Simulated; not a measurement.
# ZnF6Sn, PBEsol: a self-consistent calculation at fixed positions

Program: an electronic-structure code (development build), plane waves with its own PAW datasets. The cell is disordered. It was generated, and needn't be a real material.

## Input

Lengths are in Å, energies in eV and positions fractional. Keys for the starting density, mixing and convergence are left out.

```yaml
crystal:
  lattice:
    - [5.540029, -0.031205, 0.678918]
    - [-0.095766, 4.728565, 0.351853]
    - [-1.009697, 0.25494, 4.570806]
  atoms:
    - { symbol: Zn, position: [0.220823, 0.193909, 0.484755] }
    - { symbol: F, position: [0.948906, 0.877867, 0.822681] }
    - { symbol: F, position: [0.57023, 0.506477, 0.525151] }
    - { symbol: F, position: [0.270003, 0.493863, 0.978512] }
    - { symbol: F, position: [0.27716, 0.99114, 0.010642] }
    - { symbol: F, position: [0.531893, 0.802399, 0.795059] }
    - { symbol: F, position: [0.926827, 0.521092, 0.12358] }
    - { symbol: Sn, position: [0.717605, 0.005002, 0.278519] }
kpoints:
  mp_grid: { grid: [3, 4, 4], shift: [0.0, 0.5, 0.5] }
magnetization:
  spin_polarized: false
scf:
  occupations: { method: fermi_dirac }
  lower_state_search: "off"
hamiltonian:
  pseudopotentials: { kind: paw }
  xc: pbesol
basis:
  ecutwfc: 420
```

## Result

- Free energy: -14022.0869 eV per cell, -1752.7609 eV per atom (its zero depends on the PAW datasets)
- Energy extrapolated to zero smearing: -14021.9368 eV per cell
- Valence electrons: 68
- k-points at the start of the run: 24
- Spin: not polarised

Electrons near each atom are the smooth valence density's integral over a sphere (radii in Å: Zn 1.40, F 0.96, Sn 1.40). The spheres may overlap, only waves up to 11 Å⁻¹ are summed, and the values aren't ionic charges.

| Atom | Electrons |
|---|---|
| Zn 1 | 10.46 |
| F 2 | 6.50 |
| F 3 | 6.53 |
| F 4 | 6.44 |
| F 5 | 6.49 |
| F 6 | 6.47 |
| F 7 | 6.49 |
| Sn 8 | 11.70 |

Long-wave Fourier components of the smooth valence density, as the integral over the cell of the density times exp(-iG·r), in electrons:

| h k l | d, Å | Re | Im |
|---|---|---|---|
| 1 0 0 | 5.556 | -2.58 | -2.92 |
| 0 1 0 | 4.702 | 7.80 | 1.98 |
| 0 0 1 | 4.627 | 3.77 | -2.50 |
| 1 0 -1 | 3.732 | -0.18 | -0.52 |
| 1 -1 0 | 3.596 | 11.5 | 5.13 |
| 1 1 0 | 3.582 | -9.93 | -0.07 |
| 0 1 1 | 3.535 | -10.1 | 10.5 |
| 1 0 1 | 3.401 | 13.4 | -7.11 |
| 0 1 -1 | 3.103 | 8.39 | 12.6 |
| 1 -1 -1 | 3.090 | -16.3 | -8.62 |
| 1 1 1 | 2.886 | 4.47 | 10.6 |
| 1 1 -1 | 2.781 | -6.06 | -1.19 |
| 2 0 0 | 2.778 | -8.90 | -1.51 |
| 1 -1 1 | 2.642 | -11.9 | 8.63 |

This state isn't known to be the ground state.
